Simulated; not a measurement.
# Mo4Li4S7, a composed functional: a self-consistent calculation at fixed positions

Program: an electronic-structure code (development build), plane waves with its own PAW datasets. The cell is a crystal's, with a point defect. It was generated, and needn't be a real material.

## Input

Lengths are in Å, energies in eV and positions fractional. Keys for the starting density, mixing and convergence are left out.

```yaml
crystal:
  lattice:
    - [3.723325, 5.473028, -0.00572]
    - [-3.155101, 5.466936, -0.002266]
    - [0.097316, 0.228436, 6.172859]
  atoms:
    - { symbol: Mo, position: [0.518208, 0.192233, 0.535462] }
    - { symbol: Mo, position: [0.466787, 0.79197, 0.49713] }
    - { symbol: Li, position: [0.037091, 0.718704, 0.026783] }
    - { symbol: Li, position: [0.97046, 0.279268, 0.006392] }
    - { symbol: Mo, position: [0.928496, 0.81961, 0.50306] }
    - { symbol: Mo, position: [0.111606, 0.19394, 0.51946] }
    - { symbol: S, position: [0.080825, 0.451863, 0.767218] }
    - { symbol: S, position: [0.683827, 0.889471, 0.772681] }
    - { symbol: S, position: [0.333476, 0.12595, 0.203869] }
    - { symbol: S, position: [0.15715, 0.863761, 0.763973] }
    - { symbol: S, position: [0.859482, 0.13169, 0.207963] }
    - { symbol: S, position: [0.67467, 0.387875, 0.747628] }
    - { symbol: S, position: [0.296509, 0.636187, 0.24638] }
    - { symbol: Li, position: [0.532744, 0.214669, 0.985708] }
    - { symbol: Li, position: [0.471283, 0.834528, 0.973143] }
kpoints:
  mp_grid: { grid: [3, 3, 3], shift: [0.5, 0.0, 0.5] }
magnetization:
  spin_polarized: false
scf:
  occupations: { method: fermi_dirac }
  lower_state_search: "off"
hamiltonian:
  pseudopotentials: { kind: paw }
  xc: { exchange: b88, correlation: lda }
basis:
  ecutwfc: 420
```

## Result

- Free energy: -27363.2363 eV per cell, -1824.2158 eV per atom (its zero depends on the PAW datasets)
- Energy extrapolated to zero smearing: -27363.1527 eV per cell
- Valence electrons: 110
- k-points at the start of the run: 14
- Spin: not polarised

Electrons near each atom are the smooth valence density's integral over a sphere (radii in Å: Mo 1.40, Li 1.40, S 1.32). The spheres may overlap, only waves up to 11 Å⁻¹ are summed, and the values aren't ionic charges.

| Atom | Electrons |
|---|---|
| Mo 1 | 12.84 |
| Mo 2 | 12.71 |
| Li 3 | 3.50 |
| Li 4 | 3.91 |
| Mo 5 | 12.87 |
| Mo 6 | 12.95 |
| S 7 | 5.68 |
| S 8 | 5.97 |
| S 9 | 5.68 |
| S 10 | 5.66 |
| S 11 | 5.51 |
| S 12 | 5.51 |
| S 13 | 5.51 |
| Li 14 | 3.52 |
| Li 15 | 3.54 |

Long-wave Fourier components of the smooth valence density, as its integral over the cell times exp(-iG·r), in electrons:

| h k l | d, Å | Re | Im |
|---|---|---|---|
| 0 0 1 | 6.173 | -32.8 | 9.44 |
| 1 0 0 | 5.958 | -1.68 | -6.43 |
| 0 1 0 | 5.684 | 19.1 | -1.54 |
| 1 1 0 | 5.466 | -3.59 | 2.17 |
| 1 0 1 | 4.356 | -2.52 | 3.63 |
| 1 0 -1 | 4.221 | 9.09 | 1.77 |
| 0 1 1 | 4.198 | -12.3 | -3.94 |
| 1 1 1 | 4.168 | 4.89 | -4.59 |
| 0 1 -1 | 4.165 | -10.6 | 0.60 |
| 1 1 -1 | 4.021 | 5.80 | 4.71 |
| 1 -1 0 | 3.434 | -1.80 | 0.60 |
| 2 1 0 | 3.291 | -8.66 | 4.97 |
| 1 2 0 | 3.152 | -5.62 | 5.74 |
| 0 0 2 | 3.087 | 19.5 | -6.68 |

This state isn't known to be the ground state.
